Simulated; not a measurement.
# Yb4Ge8Ni4, PBEsol: a self-consistent calculation at fixed positions

Program: an electronic-structure code (development build), plane waves with its own PAW datasets. The cell matches entry 4310639 of the Crystallography Open Database, at 1.007 times its volume per atom.

## Input

Lengths are in Å, energies in eV and positions fractional. Keys for the starting density, mixing and convergence are left out.

```yaml
crystal:
  lattice:
    - [-2.05123067, 4.2230748, 7.89274074]
    - [2.05123067, -4.2230748, 7.89274074]
    - [2.05123067, 4.2230748, -7.89274074]
  symmetry: { detect: false, time_reversal: true }
  atoms:
    - { symbol: Yb, position: [0.29667, 0.29667, 0.0], spin: 1.0 }
    - { symbol: Yb, position: [0.70333, 0.70333, 0.0], spin: 1.0 }
    - { symbol: Yb, position: [0.73885, 0.5, 0.23885], spin: 1.0 }
    - { symbol: Yb, position: [0.26115, 0.5, 0.76115], spin: 1.0 }
    - { symbol: Ge, position: [0.6464, 0.30344, 0.34296] }
    - { symbol: Ge, position: [0.96048, 0.30344, 0.65704] }
    - { symbol: Ge, position: [0.3536, 0.69656, 0.65704] }
    - { symbol: Ge, position: [0.03952, 0.69656, 0.34296] }
    - { symbol: Ge, position: [0.07936, 0.07936, 0.0] }
    - { symbol: Ge, position: [0.92064, 0.92064, 0.0] }
    - { symbol: Ge, position: [0.42308, 0.92308, 0.5] }
    - { symbol: Ge, position: [0.57692, 0.07692, 0.5] }
    - { symbol: Ni, position: [0.39905, 0.14754, 0.25151], spin: 2.0 }
    - { symbol: Ni, position: [0.89603, 0.14754, 0.74849], spin: 2.0 }
    - { symbol: Ni, position: [0.60095, 0.85246, 0.74849], spin: 2.0 }
    - { symbol: Ni, position: [0.10397, 0.85246, 0.25151], spin: 2.0 }
kpoints:
  mp_grid: { grid: [3, 5, 5], shift: [0.5, 0.5, 0.0] }
magnetization:
  spin_polarized: true
scf:
  occupations: { method: fermi_dirac }
  lower_state_search: "off"
hamiltonian:
  pseudopotentials: { kind: paw }
  xc: pbesol
basis:
  ecutwfc: 420
```

## Result

- Free energy: -111964.8386 eV per cell, -6997.8024 eV per atom (its zero depends on the PAW datasets)
- Energy extrapolated to zero smearing: -111964.5723 eV per cell
- Valence electrons: 280
- k-points at the start of the run: 38
- Spin: collinear, with every site's spin moment under 0.01 μB

Electrons near each atom are the smooth valence density's integral over a sphere (radii in Å: Yb 1.40, Ge 1.40, Ni 1.38). The spheres may overlap, only waves up to 11 Å⁻¹ are summed, and the values aren't ionic charges.

| Atom | Electrons |
|---|---|
| Yb 1 | 22.24 |
| Yb 2 | 22.24 |
| Yb 3 | 22.05 |
| Yb 4 | 22.05 |
| Ge 5 | 13.22 |
| Ge 6 | 13.22 |
| Ge 7 | 13.22 |
| Ge 8 | 13.22 |
| Ge 9 | 13.06 |
| Ge 10 | 13.06 |
| Ge 11 | 13.24 |
| Ge 12 | 13.24 |
| Ni 13 | 18.01 |
| Ni 14 | 18.01 |
| Ni 15 | 18.01 |
| Ni 16 | 18.01 |

Long-wave Fourier components of the smooth valence density, as the integral over the cell of the density times exp(-iG·r), in electrons:

| h k l | d, Å | Re | Im |
|---|---|---|---|
| 1 1 -1 | 7.893 | -23.7 | 0.00 |
| 0 1 -1 | 7.447 | -7.18 | 0.00 |
| 1 0 0 | 7.447 | -7.18 | 0.00 |
| 1 2 -2 | 4.466 | 5.65 | 0.00 |
| 2 1 -1 | 4.466 | 5.65 | 0.00 |
| 1 -1 1 | 4.223 | -33.9 | 0.00 |
| 0 1 0 | 3.971 | 12.5 | 0.00 |
| 1 0 -1 | 3.971 | 12.5 | 0.00 |
| 2 2 -2 | 3.946 | -6.11 | 0.00 |
| 0 2 -2 | 3.724 | -13.1 | 0.00 |
| 2 0 0 | 3.724 | -13.1 | 0.00 |
| 0 0 1 | 3.690 | 14.9 | 0.00 |
| 1 -1 0 | 3.690 | 14.9 | 0.00 |
| 0 2 -1 | 3.343 | -9.29 | 0.00 |

This state isn't known to be the ground state.
